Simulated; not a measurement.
# Tb2As4Ni2, a composed functional: a self-consistent calculation at fixed positions

Program: an electronic-structure code (development build), plane waves with its own PAW datasets. The cell is a known structure type with other elements put in, then strained and with its atoms displaced. It was generated, and needn't be a real material.

## Input

Lengths are in Å, energies in eV and positions fractional. Keys for the starting density, mixing and convergence are left out.

```yaml
crystal:
  lattice:
    - [3.948447, -0.037009, 0.040214]
    - [-0.037009, 3.857613, -0.032605]
    - [0.102066, -0.082755, 9.859338]
  atoms:
    - { symbol: Tb, position: [0.237759, 0.237435, 0.231311] }
    - { symbol: Tb, position: [0.768457, 0.768425, 0.785923] }
    - { symbol: As, position: [0.776972, 0.270363, 0.020899] }
    - { symbol: As, position: [0.240047, 0.74757, 0.006275] }
    - { symbol: As, position: [0.737828, 0.778976, 0.336051] }
    - { symbol: As, position: [0.284227, 0.319399, 0.654389] }
    - { symbol: Ni, position: [0.732758, 0.231821, 0.469185] }
    - { symbol: Ni, position: [0.275802, 0.773573, 0.522284] }
kpoints:
  mp_grid: { grid: [5, 5, 2], shift: [0.5, 0.5, 0.0] }
magnetization:
  spin_polarized: false
scf:
  occupations: { method: fermi_dirac, width: 0.014 }
  lower_state_search: standard
hamiltonian:
  pseudopotentials: { kind: paw }
  xc: { exchange: r2scan, correlation: pbe }
basis:
  ecutwfc: 500
```

## Result

- Free energy: -51052.1416 eV per cell, -6381.5177 eV per atom (its zero depends on the PAW datasets)
- Energy extrapolated to zero smearing: -51052.1386 eV per cell
- Valence electrons: 134
- k-points at the start of the run: 26
- Spin: not polarised

Electrons near each atom are the smooth valence density's integral over a sphere (radii in Å: Tb 1.40, As 1.40, Ni 1.38). The spheres may overlap, only waves up to 11 Å⁻¹ are summed, and the values aren't ionic charges.

| Atom | Electrons |
|---|---|
| Tb 1 | 16.88 |
| Tb 2 | 16.77 |
| As 3 | 14.19 |
| As 4 | 14.19 |
| As 5 | 14.44 |
| As 6 | 14.37 |
| Ni 7 | 17.77 |
| Ni 8 | 17.71 |

Long-wave Fourier components of the smooth valence density, as its integral over the cell times exp(-iG·r), in electrons:

| h k l | d, Å | Re | Im |
|---|---|---|---|
| 0 0 1 | 9.857 | -15.3 | -4.19 |
| 0 0 2 | 4.928 | 16.0 | -0.20 |
| 1 0 0 | 3.947 | -2.14 | 0.12 |
| 0 1 0 | 3.857 | 2.15 | 0.85 |
| 1 0 1 | 3.690 | 7.66 | 0.54 |
| 1 0 -1 | 3.639 | 9.93 | 2.70 |
| 0 1 -1 | 3.612 | 10.3 | 6.66 |
| 0 1 1 | 3.572 | -16.8 | -3.53 |
| 0 0 3 | 3.286 | 4.47 | -3.38 |
| 1 0 2 | 3.112 | -35.8 | 0.19 |
| 0 1 -2 | 3.062 | 18.8 | -6.09 |
| 1 0 -2 | 3.051 | 31.0 | -2.38 |
| 0 1 2 | 3.013 | -17.3 | 6.71 |
| 1 -1 0 | 2.785 | -5.08 | 4.76 |

This state isn't known to be the ground state.
